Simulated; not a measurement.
# N2Ho2Li4, PBE: a self-consistent calculation at fixed positions

Program: an electronic-structure code (development build), plane waves with its own PAW datasets. The cell is a known structure type with other elements put in, at an estimated volume. It was generated, and needn't be a real material.

## Input

Lengths are in Å, energies in eV and positions fractional. Keys for the starting density, mixing and convergence are left out.

```yaml
crystal:
  lattice:
    - [1.87356371, 3.24510502, 0.0]
    - [-3.74712742, 6.49021004, 0.0]
    - [0.0, 0.0, 4.7224075]
  atoms:
    - { symbol: "N", position: [0.0, 0.0, 0.0] }
    - { symbol: "N", position: [0.0, 0.5, 0.0] }
    - { symbol: Ho, position: [0.0, 0.0, 0.5] }
    - { symbol: Ho, position: [0.0, 0.5, 0.5] }
    - { symbol: Li, position: [0.3333, 0.1667, 0.0] }
    - { symbol: Li, position: [0.3333, 0.6667, 0.0] }
    - { symbol: Li, position: [0.6666, 0.33335, 0.0] }
    - { symbol: Li, position: [0.6666, 0.83335, 0.0] }
kpoints:
  mp_grid: { grid: [6, 3, 4], shift: [0.0, 0.0, 0.5] }
magnetization:
  spin_polarized: true
scf:
  occupations: { method: cold, width: 0.0566 }
hamiltonian:
  pseudopotentials: { kind: paw }
  xc: pbe
basis:
  ecutwfc: 420
```

## Result

- Free energy: -24229.1070 eV per cell, -3028.6384 eV per atom (its zero depends on the PAW datasets)
- Energy extrapolated to zero smearing: -24229.1075 eV per cell
- Valence electrons: 64
- k-points at the start of the run: 36 (the crystal's symmetry wasn't imposed)
- Spin: collinear
- Total spin moment of the cell: about 7.8 μB

Electrons near each atom are the smooth valence density's integral over a sphere (radii in Å: N 1.02, Ho 1.40, Li 1.40). The spheres may overlap, only waves up to 11 Å⁻¹ are summed, and the values aren't ionic charges. The spin moments are the program's own, from other spheres that don't overlap.

| Atom | Electrons | Spin moment, μB |
|---|---|---|
| N 1 | 4.78 | 0.04 |
| N 2 | 4.78 | 0.04 |
| Ho 3 | 18.95 | 3.67 |
| Ho 4 | 18.95 | 3.67 |
| Li 5 | 3.22 | 0.00 |
| Li 6 | 3.22 | 0.00 |
| Li 7 | 3.22 | 0.00 |
| Li 8 | 3.22 | 0.00 |

Long-wave Fourier components of the smooth valence density, as its integral over the cell times exp(-iG·r), in electrons:

| h k l | d, Å | Re | Im |
|---|---|---|---|
| 0 0 1 | 4.722 | -15.8 | 0.00 |
| 0 2 0 | 3.245 | 32.0 | 0.00 |
| 1 0 0 | 3.245 | 32.0 | 0.00 |
| 1 2 0 | 3.245 | 32.0 | 0.00 |
| 0 2 1 | 2.675 | -22.0 | 0.00 |
| 0 2 -1 | 2.675 | -22.0 | 0.00 |
| 1 0 1 | 2.675 | -22.0 | 0.00 |
| 1 0 -1 | 2.675 | -22.0 | 0.00 |
| 1 2 1 | 2.675 | -22.0 | 0.00 |
| 1 2 -1 | 2.675 | -22.0 | 0.00 |
| 0 0 2 | 2.361 | 34.4 | 0.00 |
| 0 2 2 | 1.909 | 18.2 | 0.00 |
| 0 2 -2 | 1.909 | 18.2 | 0.00 |
| 1 0 2 | 1.909 | 18.2 | 0.00 |

This state isn't known to be the ground state. An open f shell has many self-consistent states, and a run often ends in a higher one.
